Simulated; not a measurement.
# Sr2Pd2O4, a composed functional: a self-consistent calculation at fixed positions

Program: an electronic-structure code (development build), plane waves with its own PAW datasets. The cell is a known structure type with other elements put in, then strained and with its atoms displaced. It was generated, and needn't be a real material.

## Input

Lengths are in Å, energies in eV and positions fractional. Keys for the starting density, mixing and convergence are left out.

```yaml
crystal:
  lattice:
    - [4.069015, -0.046618, 0.07493]
    - [2.102557, -6.125301, 0.000119]
    - [-0.109349, -0.037336, -5.95417]
  atoms:
    - { symbol: Sr, position: [0.335177, 0.363498, 0.745931] }
    - { symbol: Sr, position: [0.683212, 0.625493, 0.263005] }
    - { symbol: Pd, position: [0.995091, 0.030276, 0.745804] }
    - { symbol: Pd, position: [0.005004, 0.972784, 0.250491] }
    - { symbol: O, position: [0.135099, 0.771598, 0.990533] }
    - { symbol: O, position: [0.883144, 0.233571, 0.50377] }
    - { symbol: O, position: [0.893747, 0.236318, 0.995455] }
    - { symbol: O, position: [0.128942, 0.766697, 0.489386] }
kpoints:
  mp_grid: { grid: [4, 2, 2], shift: [0, 0, 0] }
magnetization:
  spin_polarized: false
scf:
  occupations: { method: fermi_dirac }
hamiltonian:
  pseudopotentials: { kind: paw }
  xc: { exchange: pbe, correlation: pbe, exx: { coeff: 0.229 } }
basis:
  ecutwfc: 420
```

## Result

The hybrid ran on the mesh above. Its free energy and density were then corrected to a 5×3×3 mesh, by adding the change that a PBE run showed between the two meshes.

- Free energy: -23312.7347 eV per cell, -2914.0918 eV per atom (its zero depends on the PAW datasets)
- Valence electrons: 80
- k-points at the start of the run: 12
- Spin: not polarised

Electrons near each atom are the smooth valence density's integral over a sphere (radii in Å: Sr 1.40, Pd 1.40, O 0.95). The spheres may overlap, only waves up to 11 Å⁻¹ are summed, and the values aren't ionic charges.

| Atom | Electrons |
|---|---|
| Sr 1 | 8.04 |
| Sr 2 | 8.02 |
| Pd 3 | 17.71 |
| Pd 4 | 17.63 |
| O 5 | 5.63 |
| O 6 | 5.70 |
| O 7 | 5.65 |
| O 8 | 5.69 |

Long-wave Fourier components of the smooth valence density, as its integral over the cell times exp(-iG·r), in electrons:

| h k l | d, Å | Re | Im |
|---|---|---|---|
| 0 1 0 | 6.100 | 23.3 | -0.70 |
| 0 0 1 | 5.951 | -1.26 | 0.28 |
| 0 1 1 | 4.288 | 15.1 | 0.08 |
| 0 1 -1 | 4.232 | -14.7 | -0.47 |
| 1 1 0 | 3.884 | 38.5 | -1.40 |
| 1 0 0 | 3.831 | 36.2 | -0.63 |
| 1 1 -1 | 3.300 | 5.57 | -0.59 |
| 1 0 -1 | 3.280 | -8.21 | -0.26 |
| 1 1 1 | 3.207 | -5.89 | 0.09 |
| 1 0 1 | 3.166 | 7.76 | -0.99 |
| 0 2 0 | 3.050 | 3.12 | -0.01 |
| 0 0 2 | 2.975 | -14.3 | 1.18 |
| 1 2 0 | 2.909 | 19.5 | 0.57 |
| 1 -1 0 | 2.843 | 19.1 | -0.01 |

This state isn't known to be the ground state.
